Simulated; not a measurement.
# BLaRh3, a composed functional: a self-consistent calculation at fixed positions

Program: an electronic-structure code (development build), plane waves with its own PAW datasets. The cell is a known structure type with other elements put in, at an estimated volume. It was generated, and needn't be a real material.

## Input

Lengths are in Å, energies in eV and positions fractional. Keys for the starting density, mixing and convergence are left out.

```yaml
crystal:
  lattice:
    - [4.19872773, 0.0, 0.0]
    - [0.0, 4.19872773, 0.0]
    - [0.0, 0.0, 4.19872773]
  atoms:
    - { symbol: B, position: [0.5, 0.5, 0.5] }
    - { symbol: La, position: [0.0, 0.0, 0.0] }
    - { symbol: Rh, position: [0.0, 0.5, 0.5] }
    - { symbol: Rh, position: [0.5, 0.0, 0.5] }
    - { symbol: Rh, position: [0.5, 0.5, 0.0] }
kpoints:
  mp_grid: { grid: [4, 4, 4], shift: [0.5, 0.5, 0.5] }
magnetization:
  spin_polarized: false
scf:
  occupations: { method: fermi_dirac }
  lower_state_search: "off"
hamiltonian:
  pseudopotentials: { kind: paw }
  xc: { exchange: { rpbe: 0.83, pbe: 0.17 }, correlation: pbe }
basis:
  ecutwfc: 420
```

## Result

- Free energy: -25645.5073 eV per cell, -5129.1015 eV per atom (its zero depends on the PAW datasets)
- Energy extrapolated to zero smearing: -25645.4624 eV per cell
- Valence electrons: 65
- k-points at the start of the run: 4
- Spin: not polarised

Electrons near each atom are the smooth valence density's integral over a sphere (radii in Å: B 1.15, La 1.40, Rh 1.40). The spheres may overlap, only waves up to 11 Å⁻¹ are summed, and the values aren't ionic charges.

| Atom | Electrons |
|---|---|
| B 1 | 3.40 |
| La 2 | 8.46 |
| Rh 3 | 16.52 |
| Rh 4 | 16.52 |
| Rh 5 | 16.52 |

Long-wave Fourier components of the smooth valence density, as its integral over the cell times exp(-iG·r), in electrons:

| h k l | d, Å | Re | Im |
|---|---|---|---|
| 0 0 1 | 4.199 | -8.90 | 0.00 |
| 0 1 0 | 4.199 | -8.90 | 0.00 |
| 1 0 0 | 4.199 | -8.90 | 0.00 |
| 0 1 1 | 2.969 | -5.37 | 0.00 |
| 0 1 -1 | 2.969 | -5.37 | 0.00 |
| 1 0 1 | 2.969 | -5.37 | 0.00 |
| 1 0 -1 | 2.969 | -5.37 | 0.00 |
| 1 1 0 | 2.969 | -5.37 | 0.00 |
| 1 -1 0 | 2.969 | -5.37 | 0.00 |
| 1 1 1 | 2.424 | 27.6 | 0.00 |
| 1 1 -1 | 2.424 | 27.6 | 0.00 |
| 1 -1 1 | 2.424 | 27.6 | 0.00 |
| 1 -1 -1 | 2.424 | 27.6 | 0.00 |
| 0 0 2 | 2.099 | 23.7 | 0.00 |

This state isn't known to be the ground state.
